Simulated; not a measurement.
# Se4Au4, r2SCANh: a self-consistent calculation at fixed positions

Program: an electronic-structure code (development build), plane waves with its own PAW datasets. The cell is a crystal's, with a point defect. It was generated, and needn't be a real material.

## Input

Lengths are in Å, energies in eV and positions fractional. Keys for the starting density, mixing and convergence are left out.

```yaml
crystal:
  lattice:
    - [4.140881, 5.429482, 0.034065]
    - [4.154792, -1.820404, -0.002818]
    - [1.709127, -0.033584, -6.006461]
  atoms:
    - { symbol: Se, position: [0.111976, 0.235412, 0.254311] }
    - { symbol: Se, position: [0.550802, 0.799643, 0.248755] }
    - { symbol: Au, position: [0.408984, 0.257043, 0.712393] }
    - { symbol: Se, position: [0.912638, 0.810214, 0.715631] }
    - { symbol: Au, position: [0.206265, 0.761688, 0.487148] }
    - { symbol: Au, position: [0.735766, 0.238225, 0.519702] }
    - { symbol: Au, position: [0.009575, 0.997085, 0.989706] }
    - { symbol: Se, position: [0.529326, 0.439922, 0.994088] }
kpoints:
  mp_grid: { grid: [2, 3, 2], shift: [0, 0, 0] }
magnetization:
  spin_polarized: false
scf:
  occupations: { method: cold, width: 0.0559 }
hamiltonian:
  pseudopotentials: { kind: paw }
  xc: r2scanh
basis:
  ecutwfc: 500
```

## Result

The hybrid ran on the mesh above. Its free energy and density were then corrected to a 3×4×3 mesh, by adding the change that an r2SCAN run showed between the two meshes.

- Free energy: -74556.7270 eV per cell, -9319.5909 eV per atom (its zero depends on the PAW datasets)
- Valence electrons: 140
- k-points at the start of the run: 8
- Spin: not polarised

Electrons near each atom are the smooth valence density's integral over a sphere (radii in Å: Se 1.40, Au 1.40). The spheres may overlap, only waves up to 11 Å⁻¹ are summed, and the values aren't ionic charges.

| Atom | Electrons |
|---|---|
| Se 1 | 15.18 |
| Se 2 | 14.87 |
| Au 3 | 18.05 |
| Se 4 | 15.65 |
| Au 5 | 18.20 |
| Au 6 | 18.14 |
| Au 7 | 17.92 |
| Se 8 | 14.90 |

Long-wave Fourier components of the smooth valence density, as the integral over the cell of the density times exp(-iG·r), in electrons:

| h k l | d, Å | Re | Im |
|---|---|---|---|
| 1 0 0 | 6.600 | 1.16 | -4.20 |
| 0 0 1 | 6.009 | -9.33 | 3.91 |
| 1 0 1 | 4.691 | -6.68 | 2.82 |
| 0 1 0 | 4.294 | 14.1 | -7.83 |
| 1 0 -1 | 4.231 | 5.64 | 0.56 |
| 1 1 0 | 3.995 | 30.7 | 11.2 |
| 0 1 1 | 3.939 | 4.38 | -3.72 |
| 1 1 1 | 3.844 | -42.6 | -0.95 |
| 1 -1 0 | 3.302 | 22.6 | -9.32 |
| 2 0 0 | 3.300 | 21.6 | -10.8 |
| 0 1 -1 | 3.172 | -4.57 | -2.35 |
| 1 -1 -1 | 3.055 | 5.85 | -6.89 |
| 2 0 1 | 3.027 | 3.96 | -1.78 |
| 0 0 2 | 3.004 | 3.37 | -8.19 |

This state isn't known to be the ground state.
